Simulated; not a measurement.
# Ba2F4Hg, PBE: a self-consistent calculation at fixed positions

Program: an electronic-structure code (development build), plane waves with its own PAW datasets. The cell is a known structure type with other elements put in, then strained and with its atoms displaced. It was generated, and needn't be a real material.

## Input

Lengths are in Å, energies in eV and positions fractional. Keys for the starting density, mixing and convergence are left out.

```yaml
crystal:
  lattice:
    - [0.043133, 4.26073, 0.03497]
    - [4.2455, 0.043133, -0.002307]
    - [2.148043, 2.095448, -6.952056]
  atoms:
    - { symbol: Ba, position: [0.362613, 0.347077, 0.302201] }
    - { symbol: Ba, position: [0.622547, 0.634683, 0.719386] }
    - { symbol: F, position: [0.016199, 0.504009, 0.995426] }
    - { symbol: F, position: [0.499006, 0.000162, 0.004776] }
    - { symbol: Hg, position: [0.002862, 0.014564, 0.999434] }
    - { symbol: F, position: [0.165167, 0.170786, 0.676213] }
    - { symbol: F, position: [0.855395, 0.869965, 0.30753] }
kpoints:
  mp_grid: { grid: [5, 5, 3], shift: [0.0, 0.5, 0.5] }
magnetization:
  spin_polarized: false
scf:
  occupations: { method: fermi_dirac }
  lower_state_search: "off"
hamiltonian:
  pseudopotentials: { kind: paw }
  xc: pbe
basis:
  ecutwfc: 420
```

## Result

- Free energy: -28948.4426 eV per cell, -4135.4918 eV per atom (its zero depends on the PAW datasets)
- Energy extrapolated to zero smearing: -28948.3758 eV per cell
- Valence electrons: 68
- k-points at the start of the run: 38
- Spin: not polarised

Electrons near each atom are the smooth valence density's integral over a sphere (radii in Å: Ba 1.40, F 0.96, Hg 1.40). The spheres may overlap, only waves up to 11 Å⁻¹ are summed, and the values aren't ionic charges.

| Atom | Electrons |
|---|---|
| Ba 1 | 7.38 |
| Ba 2 | 7.38 |
| F 3 | 6.76 |
| F 4 | 6.75 |
| Hg 5 | 19.02 |
| F 6 | 6.69 |
| F 7 | 6.70 |

Long-wave Fourier components of the smooth valence density, as its integral over the cell times exp(-iG·r), in electrons:

| h k l | d, Å | Re | Im |
|---|---|---|---|
| 0 0 1 | 6.968 | 22.1 | 0.05 |
| 1 0 0 | 4.092 | 15.0 | -1.74 |
| 0 1 1 | 4.062 | 15.1 | -1.95 |
| 0 1 0 | 4.059 | 15.9 | -2.55 |
| 1 0 1 | 4.055 | 16.3 | -0.48 |
| 0 0 2 | 3.484 | 10.2 | 0.34 |
| 1 0 -1 | 3.165 | 8.61 | 0.81 |
| 0 1 2 | 3.136 | 8.64 | -1.84 |
| 0 1 -1 | 3.131 | 8.86 | 2.04 |
| 1 0 2 | 3.114 | 8.84 | -1.10 |
| 1 1 1 | 3.038 | 19.5 | -1.95 |
| 1 -1 0 | 2.977 | 19.1 | 1.92 |
| 1 1 0 | 2.796 | -3.14 | -0.06 |
| 1 1 2 | 2.774 | -5.71 | -0.02 |

This state isn't known to be the ground state.
